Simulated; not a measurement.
# Cu2F4, PBE +U with spin-orbit coupling: a self-consistent calculation at fixed positions

Program: an electronic-structure code (development build), plane waves with its own PAW datasets. The cell is a known structure type with other elements put in, at an estimated volume. It was generated, and needn't be a real material.

## Input

Lengths are in Å, energies in eV and positions fractional. Keys for the starting density, mixing and convergence are left out.

```yaml
crystal:
  lattice:
    - [4.738369, 0.0, 0.0]
    - [0.0, 4.738369, 0.0]
    - [0.0, 0.0, 3.211091]
  atoms:
    - { symbol: Cu, position: [0.0, 0.0, 0.0], spin: 1, spin_axis: [1.0, 0.0, 0.0] }
    - { symbol: Cu, position: [0.5, 0.5, 0.5], spin: 1, spin_axis: [1.0, 0.0, 0.0] }
    - { symbol: F, position: [0.30346, 0.30346, 0.0] }
    - { symbol: F, position: [0.19654, 0.80346, 0.5] }
    - { symbol: F, position: [0.69654, 0.69654, 0.0] }
    - { symbol: F, position: [0.80346, 0.19654, 0.5] }
kpoints:
  mp_grid: { grid: [4, 4, 6], shift: [0.0, 0.0, 0.5] }
magnetization:
  noncollinear: true
  spin_orbit: true
scf:
  occupations: { method: cold, width: 0.0319 }
hamiltonian:
  pseudopotentials: { kind: paw_fr }
  xc: pbe
  hubbard:
    projectors: all-electron-ortho-atomic
    sites: [{ species: Cu, l: d, u_eff: 5.76 }]
basis:
  ecutwfc: 420
```

## Result

- Free energy: -16480.7219 eV per cell, -2746.7870 eV per atom (its zero depends on the PAW datasets)
- Energy extrapolated to zero smearing: -16480.7219 eV per cell
- Valence electrons: 66
- k-points at the start of the run: 27
- Spin: spinor wavefunctions
- Total spin moment of the cell: about (-0.4, 0.0, 0.0) μB

Electrons near each atom are the smooth valence density's integral over a sphere (radii in Å: Cu 1.40, F 0.96). The spheres may overlap, only waves up to 11 Å⁻¹ are summed, and the values aren't ionic charges. The spin moments are the program's own, under a smooth weight round each atom that overlaps its neighbours', so an atom can show some of a neighbour's spin and they needn't add up to the total.

| Atom | Electrons | Spin moment (x, y, z), μB |
|---|---|---|
| Cu 1 | 18.44 | -0.17, 0.20, 0.00 |
| Cu 2 | 18.44 | -0.17, -0.20, 0.00 |
| F 3 | 6.72 | -0.03, 0.03, 0.00 |
| F 4 | 6.72 | -0.03, -0.03, 0.00 |
| F 5 | 6.72 | -0.03, 0.03, 0.00 |
| F 6 | 6.72 | -0.03, -0.03, 0.00 |

Eigenvalues of the Hubbard occupation matrices (spin and orbital together):

- Cu 1 3d: 0.17 0.99 0.99 0.99 1.00 1.00 1.00 1.00 1.00 1.00
- Cu 2 3d: 0.17 0.99 0.99 0.99 1.00 1.00 1.00 1.00 1.00 1.00

Long-wave Fourier components of the smooth valence density, as its integral over the cell times exp(-iG·r), in electrons:

| h k l | d, Å | Re | Im |
|---|---|---|---|
| 1 1 0 | 3.350 | 32.4 | 0.00 |
| 1 -1 0 | 3.350 | 32.4 | 0.00 |
| 0 1 1 | 2.658 | 20.4 | 0.00 |
| 0 1 -1 | 2.658 | 20.4 | 0.00 |
| 1 0 1 | 2.658 | 20.4 | 0.00 |
| 1 0 -1 | 2.658 | 20.4 | 0.00 |
| 0 2 0 | 2.369 | 10.9 | 0.00 |
| 2 0 0 | 2.369 | 10.9 | 0.00 |
| 1 1 1 | 2.318 | -16.4 | 0.00 |
| 1 1 -1 | 2.318 | -16.4 | 0.00 |
| 1 -1 1 | 2.318 | 16.4 | 0.00 |
| 1 -1 -1 | 2.318 | 16.4 | 0.00 |
| 1 2 0 | 2.119 | 10.0 | 0.00 |
| 1 -2 0 | 2.119 | -10.0 | 0.00 |

This state isn't known to be the ground state.
